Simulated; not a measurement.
# Bi4Nd2Au2, PBE: a self-consistent calculation at fixed positions

Program: an electronic-structure code (development build), plane waves with its own PAW datasets. The cell is a slab in vacuum. It was generated, and needn't be a real material.

## Input

Lengths are in Å, energies in eV and positions fractional. Keys for the starting density, mixing and convergence are left out.

```yaml
crystal:
  lattice:
    - [10.947249, 0.0, 0.0]
    - [-0.066041, -4.657622, 0.0]
    - [0.0, 0.0, 13.315077]
  atoms:
    - { symbol: Bi, position: [0.729224, 0.192398, 0.162663] }
    - { symbol: Bi, position: [0.160196, 0.756013, 0.096194] }
    - { symbol: Nd, position: [0.600583, 0.748685, 0.282637] }
    - { symbol: Nd, position: [0.094381, 0.290851, 0.295501] }
    - { symbol: Bi, position: [0.454036, 0.834672, 0.031373] }
    - { symbol: Bi, position: [0.42137, 0.302913, 0.201009] }
    - { symbol: Au, position: [0.888867, 0.756514, 0.196783] }
    - { symbol: Au, position: [0.9982, 0.268214, 0.045182] }
kpoints:
  mp_grid: { grid: [2, 4, 1], shift: [0.5, 0.5, 0.0] }
magnetization:
  spin_polarized: false
scf:
  occupations: { method: fermi_dirac }
  lower_state_search: "off"
hamiltonian:
  pseudopotentials: { kind: paw }
  xc: pbe
basis:
  ecutwfc: 420
```

## Result

- Free energy: -90541.2685 eV per cell, -11317.6586 eV per atom (its zero depends on the PAW datasets)
- Energy extrapolated to zero smearing: -90540.4790 eV per cell
- Valence electrons: 126
- k-points at the start of the run: 4
- Spin: not polarised

Electrons near each atom are the smooth valence density's integral over a sphere (radii in Å: Bi 1.40, Nd 1.40, Au 1.40). The spheres may overlap, only waves up to 11 Å⁻¹ are summed, and the values aren't ionic charges.

| Atom | Electrons |
|---|---|
| Bi 1 | 12.88 |
| Bi 2 | 12.73 |
| Nd 3 | 11.58 |
| Nd 4 | 11.43 |
| Bi 5 | 12.71 |
| Bi 6 | 12.86 |
| Au 7 | 17.75 |
| Au 8 | 17.66 |

Long-wave Fourier components of the smooth valence density, as its integral over the cell times exp(-iG·r), in electrons:

| h k l | d, Å | Re | Im |
|---|---|---|---|
| 0 0 1 | 13.315 | 55.6 | -85.6 |
| 1 0 0 | 10.946 | 12.3 | 3.75 |
| 1 0 1 | 8.456 | 18.9 | -10.3 |
| 1 0 -1 | 8.456 | -0.13 | 2.72 |
| 0 0 2 | 6.657 | -19.7 | -45.2 |
| 1 0 2 | 5.688 | 9.33 | -25.9 |
| 1 0 -2 | 5.688 | 1.72 | -7.43 |
| 2 0 0 | 5.473 | 26.1 | -0.80 |
| 2 0 1 | 5.062 | 14.2 | -0.56 |
| 2 0 -1 | 5.062 | 17.6 | 18.1 |
| 0 1 0 | 4.658 | 2.74 | 0.22 |
| 0 0 3 | 4.438 | -3.32 | 0.43 |
| 0 1 1 | 4.396 | 5.96 | 1.92 |
| 0 1 -1 | 4.396 | 5.71 | -0.16 |

This state isn't known to be the ground state.
